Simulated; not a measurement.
# B2Cd3Lu, r2SCAN: a self-consistent calculation at fixed positions

Program: an electronic-structure code (development build), plane waves with its own PAW datasets. The cell is a known structure type with other elements put in, at an estimated volume. It was generated, and needn't be a real material.

## Input

Lengths are in Å, energies in eV and positions fractional. Keys for the starting density, mixing and convergence are left out.

```yaml
crystal:
  lattice:
    - [6.168107, 0.0, 0.0]
    - [-3.084054, 5.341739, 0.0]
    - [0.0, 0.0, 3.464543]
  atoms:
    - { symbol: B, position: [0.3333, 0.6667, 0.0] }
    - { symbol: B, position: [0.6666, 0.3333, 0.0] }
    - { symbol: Cd, position: [0.5, 0.0, 0.5] }
    - { symbol: Cd, position: [0.5, 0.5, 0.5] }
    - { symbol: Cd, position: [0.0, 0.5, 0.5] }
    - { symbol: Lu, position: [0.0, 0.0, 0.0] }
kpoints:
  mp_grid: { grid: [4, 4, 5], shift: [0.0, 0.0, 0.5] }
magnetization:
  spin_polarized: false
scf:
  occupations: { method: fermi_dirac }
  lower_state_search: "off"
hamiltonian:
  pseudopotentials: { kind: paw }
  xc: r2scan
basis:
  ecutwfc: 500
```

## Result

- Free energy: -39857.0863 eV per cell, -6642.8477 eV per atom (its zero depends on the PAW datasets)
- Energy extrapolated to zero smearing: -39857.0277 eV per cell
- Valence electrons: 91
- k-points at the start of the run: 21
- Spin: not polarised

Electrons near each atom are the smooth valence density's integral over a sphere (radii in Å: B 1.15, Cd 1.40, Lu 1.40). The spheres may overlap, only waves up to 11 Å⁻¹ are summed, and the values aren't ionic charges.

| Atom | Electrons |
|---|---|
| B 1 | 2.43 |
| B 2 | 2.43 |
| Cd 3 | 18.84 |
| Cd 4 | 18.84 |
| Cd 5 | 18.84 |
| Lu 6 | 22.65 |

Long-wave Fourier components of the smooth valence density, as its integral over the cell times exp(-iG·r), in electrons:

| h k l | d, Å | Re | Im |
|---|---|---|---|
| 0 1 0 | 5.342 | 1.87 | 0.00 |
| 1 -1 0 | 5.342 | 1.87 | 0.00 |
| 1 0 0 | 5.342 | 1.87 | 0.00 |
| 0 0 1 | 3.465 | -22.5 | 0.00 |
| 1 1 0 | 3.084 | 6.51 | 0.00 |
| 1 -2 0 | 3.084 | 6.51 | 0.00 |
| 2 -1 0 | 3.084 | 6.51 | 0.00 |
| 0 1 1 | 2.907 | 28.6 | 0.00 |
| 0 1 -1 | 2.907 | 28.6 | 0.00 |
| 1 0 1 | 2.907 | 28.6 | 0.00 |
| 1 0 -1 | 2.907 | 28.6 | 0.00 |
| 1 -1 1 | 2.907 | 28.6 | 0.00 |
| 1 -1 -1 | 2.907 | 28.6 | 0.00 |
| 0 2 0 | 2.671 | 52.0 | 0.00 |

This state isn't known to be the ground state.
